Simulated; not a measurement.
# C8Ca4, r2SCAN: a self-consistent calculation at fixed positions

Program: an electronic-structure code (development build), plane waves with its own PAW datasets. The cell is strained, with displaced atoms. It was generated, and needn't be a real material.

## Input

Lengths are in Å, energies in eV and positions fractional. Keys for the starting density, mixing and convergence are left out.

```yaml
crystal:
  lattice:
    - [4.30134838, 5.98193446, -0.00753732]
    - [4.21869104, -5.93801963, 0.02792825]
    - [0.16560329, 0.24762709, -3.91277219]
  atoms:
    - { symbol: C, position: [0.31148027, 0.07151967, 0.80350721] }
    - { symbol: C, position: [0.69870918, 0.94269885, 0.20978599] }
    - { symbol: Ca, position: [0.52486285, 0.22615546, 0.26805197] }
    - { symbol: Ca, position: [0.47987557, 0.76247152, 0.69455998] }
    - { symbol: Ca, position: [0.99094188, 0.76391828, 0.2150795] }
    - { symbol: Ca, position: [0.02781869, 0.24602884, 0.78130395] }
    - { symbol: C, position: [0.18277942, 0.93501889, 0.66377763] }
    - { symbol: C, position: [0.80765718, 0.0578157, 0.33672617] }
    - { symbol: C, position: [0.74543292, 0.42683552, 0.68506363] }
    - { symbol: C, position: [0.24773998, 0.57010572, 0.33392346] }
    - { symbol: C, position: [0.7492267, 0.57390893, 0.79676064] }
    - { symbol: C, position: [0.25343611, 0.42282541, 0.18761902] }
kpoints:
  mp_grid: { grid: [3, 3, 5], shift: [0.0, 0.5, 0.5] }
magnetization:
  spin_polarized: false
scf:
  occupations: { method: fermi_dirac, width: 0.0234 }
  lower_state_search: "off"
hamiltonian:
  pseudopotentials: { kind: paw }
  xc: r2scan
basis:
  ecutwfc: 500
```

## Result

- Free energy: -9298.0195 eV per cell, -774.8350 eV per atom (its zero depends on the PAW datasets)
- Energy extrapolated to zero smearing: -9298.0195 eV per cell
- Valence electrons: 72
- k-points at the start of the run: 23
- Spin: not polarised

Electrons near each atom are the smooth valence density's integral over a sphere (radii in Å: C 1.06, Ca 1.40). The spheres may overlap, only waves up to 11 Å⁻¹ are summed, and the values aren't ionic charges.

| Atom | Electrons |
|---|---|
| C 1 | 4.21 |
| C 2 | 4.71 |
| Ca 3 | 8.41 |
| Ca 4 | 8.41 |
| Ca 5 | 8.41 |
| Ca 6 | 8.40 |
| C 7 | 4.22 |
| C 8 | 4.70 |
| C 9 | 4.55 |
| C 10 | 4.36 |
| C 11 | 4.53 |
| C 12 | 4.34 |

Long-wave Fourier components of the smooth valence density, as its integral over the cell times exp(-iG·r), in electrons:

| h k l | d, Å | Re | Im |
|---|---|---|---|
| 1 0 0 | 6.954 | 0.13 | -0.49 |
| 0 1 0 | 6.892 | 3.32 | -0.24 |
| 1 -1 0 | 5.947 | -0.60 | 0.06 |
| 1 1 0 | 4.256 | -0.39 | 0.77 |
| 0 0 1 | 3.912 | -2.40 | -0.14 |
| 2 -1 0 | 3.607 | 8.06 | -0.69 |
| 1 -2 0 | 3.581 | -0.41 | -0.65 |
| 1 0 1 | 3.518 | 5.73 | 0.02 |
| 2 0 0 | 3.477 | 4.85 | -1.92 |
| 0 2 0 | 3.446 | -10.6 | -0.12 |
| 0 1 -1 | 3.412 | -1.00 | -0.34 |
| 0 1 1 | 3.393 | -0.43 | -3.07 |
| 1 -1 1 | 3.372 | -1.19 | -0.77 |
| 1 0 -1 | 3.311 | 1.17 | -0.36 |

This state isn't known to be the ground state.
